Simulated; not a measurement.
# Sb4W4Co4, PBE: a self-consistent calculation at fixed positions

Program: an electronic-structure code (development build), plane waves with its own PAW datasets. The cell is a known structure type with other elements put in, at an estimated volume. It was generated, and needn't be a real material.

## Input

Lengths are in Å, energies in eV and positions fractional. Keys for the starting density, mixing and convergence are left out.

```yaml
crystal:
  lattice:
    - [6.766675, 0.0, 0.0]
    - [0.0, 3.772613, 0.0]
    - [0.0, 0.0, 7.834974]
  atoms:
    - { symbol: Sb, position: [0.765, 0.25, 0.623] }
    - { symbol: Sb, position: [0.735, 0.75, 0.123] }
    - { symbol: Sb, position: [0.265, 0.25, 0.877] }
    - { symbol: Sb, position: [0.235, 0.75, 0.377] }
    - { symbol: W, position: [0.021, 0.25, 0.18] }
    - { symbol: W, position: [0.479, 0.75, 0.68] }
    - { symbol: W, position: [0.521, 0.25, 0.32] }
    - { symbol: W, position: [0.979, 0.75, 0.82] }
    - { symbol: Co, position: [0.142, 0.25, 0.561] }
    - { symbol: Co, position: [0.358, 0.75, 0.061] }
    - { symbol: Co, position: [0.642, 0.25, 0.939] }
    - { symbol: Co, position: [0.858, 0.75, 0.439] }
kpoints:
  mp_grid: { grid: [3, 5, 3], shift: [0.0, 0.0, 0.0] }
magnetization:
  spin_polarized: false
scf:
  occupations: { method: gaussian, width: 0.0943 }
  lower_state_search: "off"
hamiltonian:
  pseudopotentials: { kind: paw }
  xc: pbe
basis:
  ecutwfc: 420
```

## Result

- Free energy: -87974.3626 eV per cell, -7331.1969 eV per atom (its zero depends on the PAW datasets)
- Energy extrapolated to zero smearing: -87974.3220 eV per cell
- Valence electrons: 184
- k-points at the start of the run: 12
- Spin: not polarised

Electrons near each atom are the smooth valence density's integral over a sphere (radii in Å: Sb 1.40, W 1.40, Co 1.39). The spheres may overlap, only waves up to 11 Å⁻¹ are summed, and the values aren't ionic charges.

| Atom | Electrons |
|---|---|
| Sb 1 | 13.57 |
| Sb 2 | 13.57 |
| Sb 3 | 13.57 |
| Sb 4 | 13.57 |
| W 5 | 12.27 |
| W 6 | 12.27 |
| W 7 | 12.27 |
| W 8 | 12.27 |
| Co 9 | 16.85 |
| Co 10 | 16.85 |
| Co 11 | 16.85 |
| Co 12 | 16.85 |

Long-wave Fourier components of the smooth valence density, as its integral over the cell times exp(-iG·r), in electrons:

| h k l | d, Å | Re | Im |
|---|---|---|---|
| 1 0 1 | 5.121 | -20.1 | 0.00 |
| 1 0 -1 | 5.121 | -20.1 | 0.00 |
| 0 0 2 | 3.917 | 18.0 | 0.00 |
| 0 1 1 | 3.399 | 17.2 | 0.00 |
| 0 1 -1 | 3.399 | -17.2 | 0.00 |
| 1 0 2 | 3.390 | 6.38 | 0.00 |
| 1 0 -2 | 3.390 | -6.38 | 0.00 |
| 2 0 0 | 3.383 | -17.5 | 0.00 |
| 2 0 1 | 3.106 | 6.97 | 0.00 |
| 2 0 -1 | 3.106 | -6.97 | 0.00 |
| 1 1 1 | 3.037 | 9.53 | 0.00 |
| 1 1 -1 | 3.037 | 9.53 | 0.00 |
| 1 -1 1 | 3.037 | -9.53 | 0.00 |
| 1 -1 -1 | 3.037 | -9.53 | 0.00 |

This state isn't known to be the ground state.
